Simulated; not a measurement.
# PbLi3, PBE: a self-consistent calculation at fixed positions

Program: an electronic-structure code (development build), plane waves with its own PAW datasets. The cell matches entry 1523128 of the Crystallography Open Database, at 1.021 times its volume per atom.

## Input

Lengths are in Å, energies in eV and positions fractional. Keys for the starting density, mixing and convergence are left out.

```yaml
crystal:
  lattice:
    - [0.0, 3.36656925, 3.36656925]
    - [3.36656925, 0.0, 3.36656925]
    - [3.36656925, 3.36656925, 0.0]
  atoms:
    - { symbol: Pb, position: [0.0, 0.0, 0.0] }
    - { symbol: Li, position: [0.5, 0.5, 0.5] }
    - { symbol: Li, position: [0.25, 0.25, 0.25] }
    - { symbol: Li, position: [0.75, 0.75, 0.75] }
kpoints:
  mp_grid: { grid: [5, 5, 5], shift: [0.0, 0.0, 0.0] }
magnetization:
  spin_polarized: false
scf:
  occupations: { method: fermi_dirac }
hamiltonian:
  pseudopotentials: { kind: paw }
  xc: pbe
basis:
  ecutwfc: 420
```

## Result

- Free energy: -12521.8480 eV per cell, -3130.4620 eV per atom (its zero depends on the PAW datasets)
- Energy extrapolated to zero smearing: -12521.8258 eV per cell
- Valence electrons: 23
- k-points at the start of the run: 10
- Spin: not polarised

Electrons near each atom are the smooth valence density's integral over a sphere (radii in Å: Pb 1.40, Li 1.40). The spheres may overlap, only waves up to 11 Å⁻¹ are summed, and the values aren't ionic charges.

| Atom | Electrons |
|---|---|
| Pb 1 | 12.11 |
| Li 2 | 2.51 |
| Li 3 | 2.68 |
| Li 4 | 2.68 |

Long-wave Fourier components of the smooth valence density, as its integral over the cell times exp(-iG·r), in electrons:

| h k l | d, Å | Re | Im |
|---|---|---|---|
| 0 0 1 | 3.887 | 7.34 | 0.00 |
| 0 1 0 | 3.887 | 7.34 | 0.00 |
| 1 0 0 | 3.887 | 7.34 | 0.00 |
| 1 1 1 | 3.887 | 7.34 | 0.00 |
| 0 1 1 | 3.367 | 6.37 | 0.00 |
| 1 0 1 | 3.367 | 6.37 | 0.00 |
| 1 1 0 | 3.367 | 6.37 | 0.00 |
| 0 1 -1 | 2.381 | 10.4 | 0.00 |
| 1 0 -1 | 2.381 | 10.4 | 0.00 |
| 1 1 2 | 2.381 | 10.4 | 0.00 |
| 1 2 1 | 2.381 | 10.4 | 0.00 |
| 1 -1 0 | 2.381 | 10.4 | 0.00 |
| 2 1 1 | 2.381 | 10.4 | 0.00 |
| 0 1 2 | 2.030 | 2.82 | 0.00 |

This state isn't known to be the ground state.
